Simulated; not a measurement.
# SiF6Cs2, PBE: a self-consistent calculation at fixed positions

Program: an electronic-structure code (development build), plane waves with its own PAW datasets. The cell is a known structure type with other elements put in, at an estimated volume. It was generated, and needn't be a real material.

## Input

Lengths are in Å, energies in eV and positions fractional. Keys for the starting density, mixing and convergence are left out.

```yaml
crystal:
  lattice:
    - [6.296881, 0.0, 0.0]
    - [-3.148441, 5.453262, 0.0]
    - [0.0, 0.0, 4.953721]
  atoms:
    - { symbol: Si, position: [0.0, 0.0, 0.0] }
    - { symbol: F, position: [0.3027, 0.15135, 0.2165] }
    - { symbol: F, position: [0.84865, 0.15135, 0.2165] }
    - { symbol: F, position: [0.84865, 0.6973, 0.2165] }
    - { symbol: F, position: [0.15135, 0.3027, 0.7835] }
    - { symbol: F, position: [0.15135, 0.84865, 0.7835] }
    - { symbol: F, position: [0.6973, 0.84865, 0.7835] }
    - { symbol: Cs, position: [0.3333, 0.6667, 0.30027] }
    - { symbol: Cs, position: [0.6667, 0.3333, 0.69973] }
kpoints:
  mp_grid: { grid: [4, 4, 4], shift: [0.0, 0.0, 0.5] }
magnetization:
  spin_polarized: false
scf:
  occupations: { method: fermi_dirac, width: 0.0437 }
  lower_state_search: "off"
hamiltonian:
  pseudopotentials: { kind: paw }
  xc: pbe
basis:
  ecutwfc: 420
```

## Result

- Free energy: -16836.1136 eV per cell, -1870.6793 eV per atom (its zero depends on the PAW datasets)
- Energy extrapolated to zero smearing: -16836.1136 eV per cell
- Valence electrons: 64
- k-points at the start of the run: 20
- Spin: not polarised

Electrons near each atom are the smooth valence density's integral over a sphere (radii in Å: Si 1.40, F 0.96, Cs 1.40). The spheres may overlap, only waves up to 11 Å⁻¹ are summed, and the values aren't ionic charges.

| Atom | Electrons |
|---|---|
| Si 1 | 3.64 |
| F 2 | 6.65 |
| F 3 | 6.65 |
| F 4 | 6.65 |
| F 5 | 6.65 |
| F 6 | 6.65 |
| F 7 | 6.65 |
| Cs 8 | 6.70 |
| Cs 9 | 6.70 |

Long-wave Fourier components of the smooth valence density, as the integral over the cell of the density times exp(-iG·r), in electrons:

| h k l | d, Å | Re | Im |
|---|---|---|---|
| 0 1 0 | 5.453 | 7.16 | 0.00 |
| 1 0 0 | 5.453 | 7.16 | 0.00 |
| 1 -1 0 | 5.453 | 7.15 | 0.00 |
| 0 0 1 | 4.954 | 6.60 | 0.00 |
| 0 1 1 | 3.667 | 3.57 | 0.00 |
| 0 1 -1 | 3.667 | 5.65 | 0.00 |
| 1 0 1 | 3.667 | 5.65 | 0.00 |
| 1 0 -1 | 3.667 | 3.57 | 0.00 |
| 1 -1 1 | 3.667 | 3.57 | 0.00 |
| 1 -1 -1 | 3.667 | 5.65 | 0.00 |
| 1 1 0 | 3.148 | -2.90 | 0.00 |
| 1 -2 0 | 3.148 | -2.90 | 0.00 |
| 2 -1 0 | 3.148 | -2.90 | 0.00 |
| 0 2 0 | 2.727 | -16.8 | 0.00 |

This state isn't known to be the ground state.
